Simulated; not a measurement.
# Cl2Ba2Mn2, r2SCAN0: a self-consistent calculation at fixed positions

Program: an electronic-structure code (development build), plane waves with its own PAW datasets. The cell is a known structure type with other elements put in, at an estimated volume. It was generated, and needn't be a real material.

## Input

Lengths are in Å, energies in eV and positions fractional. Keys for the starting density, mixing and convergence are left out.

```yaml
crystal:
  lattice:
    - [4.48681195, 0.0, 0.0]
    - [0.0, 4.48681195, 0.0]
    - [0.0, 0.0, 7.39088447]
  atoms:
    - { symbol: Cl, position: [0.25, 0.25, 0.6526] }
    - { symbol: Cl, position: [0.75, 0.75, 0.3474] }
    - { symbol: Ba, position: [0.25, 0.25, 0.2091] }
    - { symbol: Ba, position: [0.75, 0.75, 0.7909] }
    - { symbol: Mn, position: [0.75, 0.25, 0.0], spin: 4.5 }
    - { symbol: Mn, position: [0.25, 0.75, 0.0], spin: 4.5 }
kpoints:
  mp_grid: { grid: [4, 4, 3], shift: [0, 0, 0] }
magnetization:
  spin_polarized: true
scf:
  occupations: { method: cold, width: 0.0111 }
hamiltonian:
  pseudopotentials: { kind: paw }
  xc: r2scan0
basis:
  ecutwfc: 500
```

## Result

- Free energy: -21901.4801 eV per cell, -3650.2467 eV per atom (its zero depends on the PAW datasets)
- Energy extrapolated to zero smearing: -21901.4800 eV per cell
- Valence electrons: 64
- k-points at the start of the run: 12
- Spin: collinear
- Total spin moment of the cell: about 8.1 μB

Electrons near each atom are the smooth valence density's integral over a sphere (radii in Å: Cl 1.28, Ba 1.40, Mn 1.40). The spheres may overlap, only waves up to 11 Å⁻¹ are summed, and the values aren't ionic charges. The spin moments are the program's own, from other spheres that don't overlap.

| Atom | Electrons | Spin moment, μB |
|---|---|---|
| Cl 1 | 6.23 | 0.00 |
| Cl 2 | 6.23 | 0.00 |
| Ba 3 | 7.59 | -0.01 |
| Ba 4 | 7.59 | -0.01 |
| Mn 5 | 14.33 | 4.12 |
| Mn 6 | 14.33 | 4.12 |

Long-wave Fourier components of the smooth valence density, as its integral over the cell times exp(-iG·r), in electrons:

| h k l | d, Å | Re | Im |
|---|---|---|---|
| 0 0 1 | 7.391 | 24.9 | 0.00 |
| 0 1 1 | 3.835 | -1.88 | 0.00 |
| 0 1 -1 | 3.835 | 1.88 | 0.00 |
| 1 0 1 | 3.835 | -1.88 | 0.00 |
| 1 0 -1 | 3.835 | 1.88 | 0.00 |
| 0 0 2 | 3.695 | 12.4 | 0.00 |
| 1 1 0 | 3.173 | 6.01 | 0.00 |
| 1 -1 0 | 3.173 | -6.01 | 0.00 |
| 1 1 1 | 2.915 | 22.6 | 0.00 |
| 1 1 -1 | 2.915 | 22.6 | 0.00 |
| 1 -1 1 | 2.915 | -22.6 | 0.00 |
| 1 -1 -1 | 2.915 | -22.6 | 0.00 |
| 0 1 2 | 2.853 | -9.13 | 0.00 |
| 0 1 -2 | 2.853 | 9.13 | 0.00 |

This state isn't known to be the ground state.
